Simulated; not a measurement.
# HK2Cl6, a composed functional: a self-consistent calculation at fixed positions

Program: an electronic-structure code (development build), plane waves with its own PAW datasets. The cell is a slab in vacuum. It was generated, and needn't be a real material.

## Input

Lengths are in Å, energies in eV and positions fractional. Keys for the starting density, mixing and convergence are left out.

```yaml
crystal:
  lattice:
    - [6.922344, 0.0, 0.0]
    - [3.438056, -5.842401, 0.0]
    - [0.0, 0.0, 19.761415]
  atoms:
    - { symbol: H, position: [0.15258, 0.24879, 0.49698035] }
    - { symbol: K, position: [0.499515, 0.502468, 0.56056783] }
    - { symbol: K, position: [0.87444, 0.814663, 0.43013114] }
    - { symbol: Cl, position: [0.310817, 0.839064, 0.43682295] }
    - { symbol: Cl, position: [0.982352, 0.030537, 0.55192079] }
    - { symbol: Cl, position: [0.982826, 0.493671, 0.56986886] }
    - { symbol: Cl, position: [0.313461, 0.331015, 0.43747095] }
    - { symbol: Cl, position: [0.882746, 0.29475, 0.43449133] }
    - { symbol: Cl, position: [0.472727, 0.988541, 0.56702991] }
kpoints:
  mp_grid: { grid: [3, 3, 1], shift: [0.5, 0.5, 0.0] }
magnetization:
  spin_polarized: false
scf:
  occupations: { method: fermi_dirac }
  lower_state_search: "off"
hamiltonian:
  pseudopotentials: { kind: paw }
  xc: { exchange: pbe, correlation: lda }
efield:
  axis: 3
  dipole_correction: true
  amplitude: -0.038
basis:
  ecutwfc: 420
```

## Result

- Free energy: -9723.7266 eV per cell, -1080.4141 eV per atom (its zero depends on the PAW datasets)
- Energy extrapolated to zero smearing: -9723.4688 eV per cell
- Valence electrons: 61
- k-points at the start of the run: 5
- Spin: not polarised

Electrons near each atom are the smooth valence density's integral over a sphere (radii in Å: H 0.66, K 1.40, Cl 1.28). The spheres may overlap, only waves up to 11 Å⁻¹ are summed, and the values aren't ionic charges.

| Atom | Electrons |
|---|---|
| H 1 | 0.41 |
| K 2 | 7.80 |
| K 3 | 7.81 |
| Cl 4 | 6.04 |
| Cl 5 | 6.02 |
| Cl 6 | 6.06 |
| Cl 7 | 6.10 |
| Cl 8 | 6.05 |
| Cl 9 | 6.02 |

Long-wave Fourier components of the smooth valence density, as its integral over the cell times exp(-iG·r), in electrons:

| h k l | d, Å | Re | Im |
|---|---|---|---|
| 0 0 1 | 19.761 | -55.3 | -0.56 |
| 0 0 2 | 9.881 | 39.9 | 0.88 |
| 0 0 3 | 6.587 | -19.3 | -0.79 |
| 1 0 0 | 5.966 | 4.04 | -2.21 |
| 1 1 0 | 5.945 | 0.62 | -1.94 |
| 0 1 0 | 5.842 | -0.05 | -0.69 |
| 1 0 1 | 5.711 | -4.18 | -0.72 |
| 1 0 -1 | 5.711 | -3.07 | 4.94 |
| 1 1 1 | 5.693 | 0.87 | 1.65 |
| 1 1 -1 | 5.693 | -2.70 | 1.95 |
| 0 1 1 | 5.603 | 0.71 | -0.81 |
| 0 1 -1 | 5.603 | -0.74 | 2.31 |
| 1 0 2 | 5.107 | 3.52 | 3.15 |
| 1 0 -2 | 5.107 | 1.53 | -6.87 |

This state isn't known to be the ground state.
